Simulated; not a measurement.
# Rh4Er2, a composed functional: a self-consistent calculation at fixed positions

Program: an electronic-structure code (development build), plane waves with its own PAW datasets. The cell is a known structure type with other elements put in, at an estimated volume. It was generated, and needn't be a real material.

## Input

Lengths are in Å, energies in eV and positions fractional. Keys for the starting density, mixing and convergence are left out.

```yaml
crystal:
  lattice:
    - [0.0, 3.671773, 3.671773]
    - [3.671773, 0.0, 3.671773]
    - [3.671773, 3.671773, 0.0]
  atoms:
    - { symbol: Rh, position: [0.625, 0.625, 0.625] }
    - { symbol: Rh, position: [0.125, 0.625, 0.625] }
    - { symbol: Rh, position: [0.625, 0.625, 0.125] }
    - { symbol: Rh, position: [0.625, 0.125, 0.625] }
    - { symbol: Er, position: [0.0, 0.0, 0.0] }
    - { symbol: Er, position: [0.25, 0.25, 0.25] }
kpoints:
  mp_grid: { grid: [4, 4, 4], shift: [0.0, 0.0, 0.0] }
magnetization:
  spin_polarized: false
scf:
  occupations: { method: fermi_dirac, width: 0.0244 }
  lower_state_search: standard
hamiltonian:
  pseudopotentials: { kind: paw }
  xc: { exchange: r2scan, correlation: pbesol }
basis:
  ecutwfc: 500
```

## Result

- Free energy: -49911.8638 eV per cell, -8318.6440 eV per atom (its zero depends on the PAW datasets)
- Energy extrapolated to zero smearing: -49911.8197 eV per cell
- Valence electrons: 112
- k-points at the start of the run: 36 (the crystal's symmetry wasn't imposed)
- Spin: not polarised

Electrons near each atom are the smooth valence density's integral over a sphere (radii in Å: Rh 1.40, Er 1.40). The spheres may overlap, only waves up to 11 Å⁻¹ are summed, and the values aren't ionic charges.

| Atom | Electrons |
|---|---|
| Rh 1 | 16.58 |
| Rh 2 | 16.58 |
| Rh 3 | 16.58 |
| Rh 4 | 16.58 |
| Er 5 | 20.13 |
| Er 6 | 20.13 |

Long-wave Fourier components of the smooth valence density, as its integral over the cell times exp(-iG·r), in electrons:

| h k l | d, Å | Re | Im |
|---|---|---|---|
| 0 0 1 | 4.240 | -1.52 | 1.52 |
| 0 1 0 | 4.240 | -1.52 | 1.52 |
| 1 0 0 | 4.240 | -1.52 | 1.52 |
| 1 1 1 | 4.240 | -1.52 | -1.52 |
| 0 1 -1 | 2.596 | 26.0 | 0.00 |
| 1 0 -1 | 2.596 | 26.0 | 0.00 |
| 1 1 2 | 2.596 | 26.0 | 0.00 |
| 1 2 1 | 2.596 | 26.0 | 0.00 |
| 1 -1 0 | 2.596 | 26.0 | 0.00 |
| 2 1 1 | 2.596 | 26.0 | 0.00 |
| 0 1 2 | 2.214 | 22.4 | 22.4 |
| 0 2 1 | 2.214 | 22.4 | 22.4 |
| 1 0 2 | 2.214 | 22.4 | 22.4 |
| 1 2 2 | 2.214 | 22.4 | -22.4 |

This state isn't known to be the ground state.
